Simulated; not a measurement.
# Sr3GdAg2, r2SCAN: a self-consistent calculation at fixed positions

Program: an electronic-structure code (development build), plane waves with its own PAW datasets. The cell is a known structure type with other elements put in, at an estimated volume. It was generated, and needn't be a real material.

## Input

Lengths are in Å, energies in eV and positions fractional. Keys for the starting density, mixing and convergence are left out.

```yaml
crystal:
  lattice:
    - [4.97366, 0.0, 0.0]
    - [-2.48683, 4.307318, 0.0]
    - [0.0, 0.0, 7.891007]
  atoms:
    - { symbol: Sr, position: [0.3333, 0.6667, 0.643] }
    - { symbol: Sr, position: [0.6667, 0.3333, 0.357] }
    - { symbol: Sr, position: [0.0, 0.0, 0.5] }
    - { symbol: Gd, position: [0.0, 0.0, 0.0] }
    - { symbol: Ag, position: [0.3333, 0.6667, 0.24612] }
    - { symbol: Ag, position: [0.6667, 0.3333, 0.75388] }
kpoints:
  mp_grid: { grid: [4, 4, 3], shift: [0.0, 0.0, 0.5] }
magnetization:
  spin_polarized: false
scf:
  occupations: { method: gaussian, width: 0.064 }
  lower_state_search: standard
hamiltonian:
  pseudopotentials: { kind: paw }
  xc: r2scan
basis:
  ecutwfc: 500
```

## Result

- Free energy: -35208.9767 eV per cell, -5868.1628 eV per atom (its zero depends on the PAW datasets)
- Energy extrapolated to zero smearing: -35208.9691 eV per cell
- Valence electrons: 86
- k-points at the start of the run: 17
- Spin: not polarised

Electrons near each atom are the smooth valence density's integral over a sphere (radii in Å: Sr 1.40, Gd 1.40, Ag 1.40). The spheres may overlap, only waves up to 11 Å⁻¹ are summed, and the values aren't ionic charges.

| Atom | Electrons |
|---|---|
| Sr 1 | 8.26 |
| Sr 2 | 8.26 |
| Sr 3 | 8.28 |
| Gd 4 | 15.72 |
| Ag 5 | 18.16 |
| Ag 6 | 18.16 |

Long-wave Fourier components of the smooth valence density, as its integral over the cell times exp(-iG·r), in electrons:

| h k l | d, Å | Re | Im |
|---|---|---|---|
| 0 0 1 | 7.891 | -2.34 | 0.00 |
| 0 1 0 | 4.307 | -2.11 | 0.00 |
| 1 0 0 | 4.307 | -2.11 | 0.00 |
| 1 -1 0 | 4.307 | -2.13 | 0.00 |
| 0 0 2 | 3.946 | -13.8 | 0.00 |
| 0 1 1 | 3.781 | 27.3 | 0.00 |
| 0 1 -1 | 3.781 | -7.46 | 0.00 |
| 1 0 1 | 3.781 | -7.46 | 0.00 |
| 1 0 -1 | 3.781 | 27.3 | 0.00 |
| 1 -1 1 | 3.781 | 27.3 | 0.00 |
| 1 -1 -1 | 3.781 | -7.44 | 0.00 |
| 0 1 2 | 2.909 | 36.4 | 0.00 |
| 0 1 -2 | 2.909 | 19.5 | 0.00 |
| 1 0 2 | 2.909 | 19.5 | 0.00 |

This state isn't known to be the ground state.
